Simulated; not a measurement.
# Pb2F2Br2Sn2Tm2Gd2, PBE: a self-consistent calculation at fixed positions

Program: an electronic-structure code (development build), plane waves with its own PAW datasets. The cell is a stack of two films. It was generated, and needn't be a real material.

## Input

Lengths are in Å, energies in eV and positions fractional. Keys for the starting density, mixing and convergence are left out.

```yaml
crystal:
  lattice:
    - [4.435169, 0.013676, 0.011128]
    - [-0.013676, -4.409605, -0.020347]
    - [0.043215, 0.079015, 17.094655]
  atoms:
    - { symbol: Pb, position: [0.806848, 0.330909, 0.300014] }
    - { symbol: Pb, position: [0.254689, 0.848011, 0.133109] }
    - { symbol: F, position: [0.257685, 0.333088, 0.215041] }
    - { symbol: F, position: [0.774905, 0.837759, 0.213812] }
    - { symbol: Br, position: [0.743372, 0.33769, 0.066594] }
    - { symbol: Br, position: [0.278089, 0.82837, 0.358868] }
    - { symbol: Sn, position: [0.68309, 0.951378, 0.691309] }
    - { symbol: Sn, position: [0.705838, 0.975906, 0.961865] }
    - { symbol: Tm, position: [0.686042, 0.442318, 0.819765] }
    - { symbol: Tm, position: [0.196203, 0.942871, 0.821216] }
    - { symbol: Gd, position: [0.687466, 0.957696, 0.473824] }
    - { symbol: Gd, position: [0.205902, 0.426854, 0.630353] }
kpoints:
  mp_grid: { grid: [4, 4, 1], shift: [0.0, 0.0, 0.0] }
magnetization:
  spin_polarized: false
scf:
  occupations: { method: fermi_dirac }
  lower_state_search: "off"
hamiltonian:
  pseudopotentials: { kind: paw }
  xc: pbe
basis:
  ecutwfc: 420
```

## Result

- Free energy: -87520.7328 eV per cell, -7293.3944 eV per atom (its zero depends on the PAW datasets)
- Energy extrapolated to zero smearing: -87519.4543 eV per cell
- Valence electrons: 166
- k-points at the start of the run: 10
- Spin: not polarised

Electrons near each atom are the smooth valence density's integral over a sphere (radii in Å: Pb 1.40, F 0.96, Br 1.40, Sn 1.40, Tm 1.40, Gd 1.40). The spheres may overlap, only waves up to 11 Å⁻¹ are summed, and the values aren't ionic charges.

| Atom | Electrons |
|---|---|
| Pb 1 | 11.80 |
| Pb 2 | 11.75 |
| F 3 | 6.65 |
| F 4 | 6.64 |
| Br 5 | 6.19 |
| Br 6 | 6.13 |
| Sn 7 | 12.44 |
| Sn 8 | 12.33 |
| Tm 9 | 21.01 |
| Tm 10 | 21.00 |
| Gd 11 | 15.81 |
| Gd 12 | 15.76 |

Long-wave Fourier components of the smooth valence density, as its integral over the cell times exp(-iG·r), in electrons:

| h k l | d, Å | Re | Im |
|---|---|---|---|
| 0 0 1 | 17.094 | 8.33 | 22.3 |
| 0 0 2 | 8.547 | -32.0 | 10.0 |
| 0 0 3 | 5.698 | -22.9 | -2.30 |
| 1 0 0 | 4.435 | -7.04 | 18.4 |
| 0 1 0 | 4.409 | 22.4 | 1.72 |
| 1 0 1 | 4.298 | 0.38 | -5.26 |
| 1 0 -1 | 4.288 | -0.02 | 5.17 |
| 0 1 -1 | 4.279 | 3.02 | 2.62 |
| 0 0 4 | 4.274 | -6.41 | -11.2 |
| 0 1 1 | 4.260 | 4.76 | 3.54 |
| 1 0 2 | 3.945 | -27.6 | 8.22 |
| 0 1 -2 | 3.933 | 14.5 | -3.41 |
| 1 0 -2 | 3.929 | 14.3 | 14.1 |
| 0 1 2 | 3.904 | 16.1 | 14.7 |

This state isn't known to be the ground state.
